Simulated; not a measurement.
# Sr2Zn4, a composed functional: a self-consistent calculation at fixed positions

Program: an electronic-structure code (development build), plane waves with its own PAW datasets. The cell is strained, with displaced atoms. It was generated, and needn't be a real material.

## Input

Lengths are in Å, energies in eV and positions fractional. Keys for the starting density, mixing and convergence are left out.

```yaml
crystal:
  lattice:
    - [-2.353258, 3.83634, 3.848303]
    - [4.701805, -0.001802, -0.001084]
    - [2.35032, 3.834554, -3.848318]
  atoms:
    - { symbol: Sr, position: [0.312611, 0.057822, 0.204657] }
    - { symbol: Sr, position: [0.68923, 0.940747, 0.801932] }
    - { symbol: Zn, position: [0.268595, 0.328548, 0.605137] }
    - { symbol: Zn, position: [0.880317, 0.323596, 0.228824] }
    - { symbol: Zn, position: [0.72874, 0.676619, 0.389319] }
    - { symbol: Zn, position: [0.093726, 0.676408, 0.771351] }
kpoints:
  mp_grid: { grid: [2, 3, 2], shift: [0, 0, 0] }
magnetization:
  spin_polarized: false
scf:
  occupations: { method: fermi_dirac }
hamiltonian:
  pseudopotentials: { kind: paw }
  xc:
    exchange: pbe
    correlation: pbe
    exx: { coeff: 0.2, omega: 0.327 }
basis:
  ecutwfc: 420
```

## Result

The hybrid ran on the mesh above. Its free energy and density were then corrected to a 4×5×4 mesh, by adding the change that a PBE run showed between the two meshes.

- Free energy: -20369.5304 eV per cell, -3394.9217 eV per atom (its zero depends on the PAW datasets)
- Valence electrons: 68
- k-points at the start of the run: 8
- Spin: not polarised

Electrons near each atom are the smooth valence density's integral over a sphere (radii in Å: Sr 1.40, Zn 1.40). The spheres may overlap, only waves up to 11 Å⁻¹ are summed, and the values aren't ionic charges.

| Atom | Electrons |
|---|---|
| Sr 1 | 8.07 |
| Sr 2 | 8.07 |
| Zn 3 | 11.19 |
| Zn 4 | 11.22 |
| Zn 5 | 11.22 |
| Zn 6 | 11.19 |

Long-wave Fourier components of the smooth valence density, as its integral over the cell times exp(-iG·r), in electrons:

| h k l | d, Å | Re | Im |
|---|---|---|---|
| 0 0 1 | 5.433 | -9.24 | -0.39 |
| 1 0 0 | 5.433 | 8.31 | 1.38 |
| 1 -1 -1 | 4.013 | -8.84 | -0.81 |
| 0 1 0 | 4.011 | -6.11 | 0.20 |
| 1 -1 0 | 4.010 | 0.44 | -0.99 |
| 0 1 1 | 4.007 | -1.37 | 0.04 |
| 1 0 -1 | 3.848 | -10.6 | -0.58 |
| 1 0 1 | 3.835 | 15.7 | 1.78 |
| 2 -1 -1 | 2.777 | -16.5 | 0.04 |
| 1 -1 -2 | 2.776 | 14.9 | 1.20 |
| 0 1 -1 | 2.776 | 15.3 | 0.25 |
| 1 1 0 | 2.775 | -15.6 | 0.38 |
| 2 -1 0 | 2.774 | -19.5 | -2.32 |
| 1 -1 1 | 2.773 | -18.5 | -0.01 |

This state isn't known to be the ground state.
